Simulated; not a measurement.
# Ca3MnO, a composed functional: a self-consistent calculation at fixed positions

Program: an electronic-structure code (development build), plane waves with its own PAW datasets. The cell is a known structure type with other elements put in, at an estimated volume. It was generated, and needn't be a real material.

## Input

Lengths are in Å, energies in eV and positions fractional. Keys for the starting density, mixing and convergence are left out.

```yaml
crystal:
  lattice:
    - [4.60747404, 0.0, 0.0]
    - [0.0, 4.60747404, 0.0]
    - [0.0, 0.0, 4.60747404]
  atoms:
    - { symbol: Ca, position: [0.0, 0.5, 0.5] }
    - { symbol: Ca, position: [0.5, 0.0, 0.5] }
    - { symbol: Ca, position: [0.5, 0.5, 0.0] }
    - { symbol: Mn, position: [0.0, 0.0, 0.0], spin: 4.5 }
    - { symbol: O, position: [0.5, 0.5, 0.5] }
kpoints:
  mp_grid: { grid: [2, 2, 2], shift: [0, 0, 0] }
magnetization:
  spin_polarized: true
scf:
  occupations: { method: fermi_dirac, width: 0.012 }
hamiltonian:
  pseudopotentials: { kind: paw }
  xc: { preset: r2scan0, exx: 0.095 }
basis:
  ecutwfc: 500
```

## Result

The hybrid ran on the mesh above. Its free energy and density were then corrected to a 4×4×4 mesh, by adding the change that an r2SCAN run showed between the two meshes.

- Free energy: -9939.0766 eV per cell, -1987.8153 eV per atom (its zero depends on the PAW datasets)
- Valence electrons: 51
- k-points at the start of the run: 4
- Spin: collinear
- Total spin moment of the cell: about 4.8 μB

Electrons near each atom are the smooth valence density's integral over a sphere (radii in Å: Ca 1.40, Mn 1.40, O 0.95). The spheres may overlap, only waves up to 11 Å⁻¹ are summed, and the values aren't ionic charges. The spin moments are the program's own, from other spheres that don't overlap.

| Atom | Electrons | Spin moment, μB |
|---|---|---|
| Ca 1 | 8.62 | -0.04 |
| Ca 2 | 8.62 | -0.04 |
| Ca 3 | 8.62 | -0.04 |
| Mn 4 | 13.90 | 4.48 |
| O 5 | 5.79 | -0.01 |

Long-wave Fourier components of the smooth valence density, as its integral over the cell times exp(-iG·r), in electrons:

| h k l | d, Å | Re | Im |
|---|---|---|---|
| 0 0 1 | 4.607 | -0.20 | 0.00 |
| 0 1 0 | 4.607 | -0.20 | 0.00 |
| 1 0 0 | 4.607 | -0.20 | 0.00 |
| 0 1 1 | 3.258 | 9.50 | 0.00 |
| 0 1 -1 | 3.258 | 9.50 | 0.00 |
| 1 0 1 | 3.258 | 9.50 | 0.00 |
| 1 0 -1 | 3.258 | 9.50 | 0.00 |
| 1 1 0 | 3.258 | 9.50 | 0.00 |
| 1 -1 0 | 3.258 | 9.50 | 0.00 |
| 1 1 1 | 2.660 | 20.1 | 0.00 |
| 1 1 -1 | 2.660 | 20.1 | 0.00 |
| 1 -1 1 | 2.660 | 20.1 | 0.00 |
| 1 -1 -1 | 2.660 | 20.1 | 0.00 |
| 0 0 2 | 2.304 | 25.5 | 0.00 |

This state isn't known to be the ground state.
